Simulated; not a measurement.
# Y2Hg2, BLYP: a self-consistent calculation at fixed positions

Program: an electronic-structure code (development build), plane waves with its own PAW datasets. The cell is strained, with displaced atoms. It was generated, and needn't be a real material.

## Input

Lengths are in Å, energies in eV and positions fractional. Keys for the starting density, mixing and convergence are left out.

```yaml
crystal:
  lattice:
    - [7.36113, -0.010731, 0.044657]
    - [-0.005365, 3.752148, 0.00911]
    - [0.022329, 0.00911, 3.655661]
  atoms:
    - { symbol: "Y", position: [0.264363, 0.487149, 0.510958] }
    - { symbol: "Y", position: [0.753268, 0.496731, 0.485369] }
    - { symbol: Hg, position: [0.987237, 0.012751, 0.000488] }
    - { symbol: Hg, position: [0.488032, 0.960597, 0.010263] }
kpoints:
  mp_grid: { grid: [3, 5, 5], shift: [0.0, 0.5, 0.5] }
magnetization:
  spin_polarized: false
scf:
  occupations: { method: fermi_dirac, width: 0.1291 }
  lower_state_search: "off"
hamiltonian:
  pseudopotentials: { kind: paw }
  xc: blyp
basis:
  ecutwfc: 420
```

## Result

- Free energy: -35405.9922 eV per cell, -8851.4980 eV per atom (its zero depends on the PAW datasets)
- Energy extrapolated to zero smearing: -35405.8915 eV per cell
- Valence electrons: 62
- k-points at the start of the run: 38
- Spin: not polarised

Electrons near each atom are the smooth valence density's integral over a sphere (radii in Å: Y 1.40, Hg 1.40). The spheres may overlap, only waves up to 11 Å⁻¹ are summed, and the values aren't ionic charges.

| Atom | Electrons |
|---|---|
| Y 1 | 8.85 |
| Y 2 | 8.85 |
| Hg 3 | 18.72 |
| Hg 4 | 18.76 |

Long-wave Fourier components of the smooth valence density, as its integral over the cell times exp(-iG·r), in electrons:

| h k l | d, Å | Re | Im |
|---|---|---|---|
| 1 0 0 | 7.361 | -0.66 | 0.13 |
| 0 1 0 | 3.752 | 15.8 | 1.77 |
| 2 0 0 | 3.680 | 16.0 | 5.95 |
| 0 0 1 | 3.655 | 16.2 | -1.13 |
| 1 -1 0 | 3.347 | 0.79 | 4.45 |
| 1 1 0 | 3.339 | 0.76 | -4.33 |
| 1 0 1 | 3.290 | 1.30 | 0.84 |
| 1 0 -1 | 3.258 | -0.44 | -0.72 |
| 2 -1 0 | 2.631 | 30.4 | 0.15 |
| 0 1 1 | 2.625 | 30.6 | 1.63 |
| 2 1 0 | 2.624 | 29.9 | 4.62 |
| 0 1 -1 | 2.612 | 30.0 | 2.86 |
| 2 0 1 | 2.610 | 30.3 | 1.80 |
| 2 0 -1 | 2.578 | 29.7 | 3.02 |

This state isn't known to be the ground state.
